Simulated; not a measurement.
# CdBa2, r2SCAN: a self-consistent calculation at fixed positions

Program: an electronic-structure code (development build), plane waves with its own PAW datasets. The cell is strained, with displaced atoms. It was generated, and needn't be a real material.

## Input

Lengths are in Å, energies in eV and positions fractional. Keys for the starting density, mixing and convergence are left out.

```yaml
crystal:
  lattice:
    - [-0.003775, 4.279097, -0.00076]
    - [4.286177, -0.003775, -0.000848]
    - [2.14271, 2.139013, -7.623091]
  atoms:
    - { symbol: Cd, position: [0.012791, 0.006142, 0.007989] }
    - { symbol: Ba, position: [0.38565, 0.37609, 0.257745] }
    - { symbol: Ba, position: [0.708906, 0.624829, 0.753325] }
kpoints:
  mp_grid: { grid: [5, 4, 3], shift: [0.5, 0.0, 0.0] }
magnetization:
  spin_polarized: false
scf:
  occupations: { method: fermi_dirac }
  lower_state_search: "off"
hamiltonian:
  pseudopotentials: { kind: paw }
  xc: r2scan
basis:
  ecutwfc: 500
```

## Result

- Free energy: -20197.8367 eV per cell, -6732.6122 eV per atom (its zero depends on the PAW datasets)
- Energy extrapolated to zero smearing: -20197.7809 eV per cell
- Valence electrons: 40
- k-points at the start of the run: 31
- Spin: not polarised

Electrons near each atom are the smooth valence density's integral over a sphere (radii in Å: Cd 1.40, Ba 1.40). The spheres may overlap, only waves up to 11 Å⁻¹ are summed, and the values aren't ionic charges.

| Atom | Electrons |
|---|---|
| Cd 1 | 18.75 |
| Ba 2 | 7.35 |
| Ba 3 | 7.35 |

Long-wave Fourier components of the smooth valence density, as its integral over the cell times exp(-iG·r), in electrons:

| h k l | d, Å | Re | Im |
|---|---|---|---|
| 0 0 1 | 7.622 | 18.5 | -0.93 |
| 0 1 1 | 4.127 | 8.66 | -1.14 |
| 0 1 0 | 4.126 | 8.55 | -0.60 |
| 1 0 1 | 4.120 | 7.52 | 0.80 |
| 1 0 0 | 4.120 | 10.6 | 0.36 |
| 0 0 2 | 3.811 | 5.75 | -0.87 |
| 0 1 2 | 3.277 | 19.8 | -2.38 |
| 0 1 -1 | 3.276 | 19.8 | 0.33 |
| 1 0 2 | 3.274 | 17.9 | -4.06 |
| 1 0 -1 | 3.273 | 20.6 | -2.15 |
| 1 -1 0 | 3.031 | 20.0 | -2.52 |
| 1 1 1 | 3.026 | 19.7 | -4.50 |
| 1 -1 -1 | 2.817 | 11.2 | 0.53 |
| 1 -1 1 | 2.816 | 13.9 | -1.56 |

This state isn't known to be the ground state.
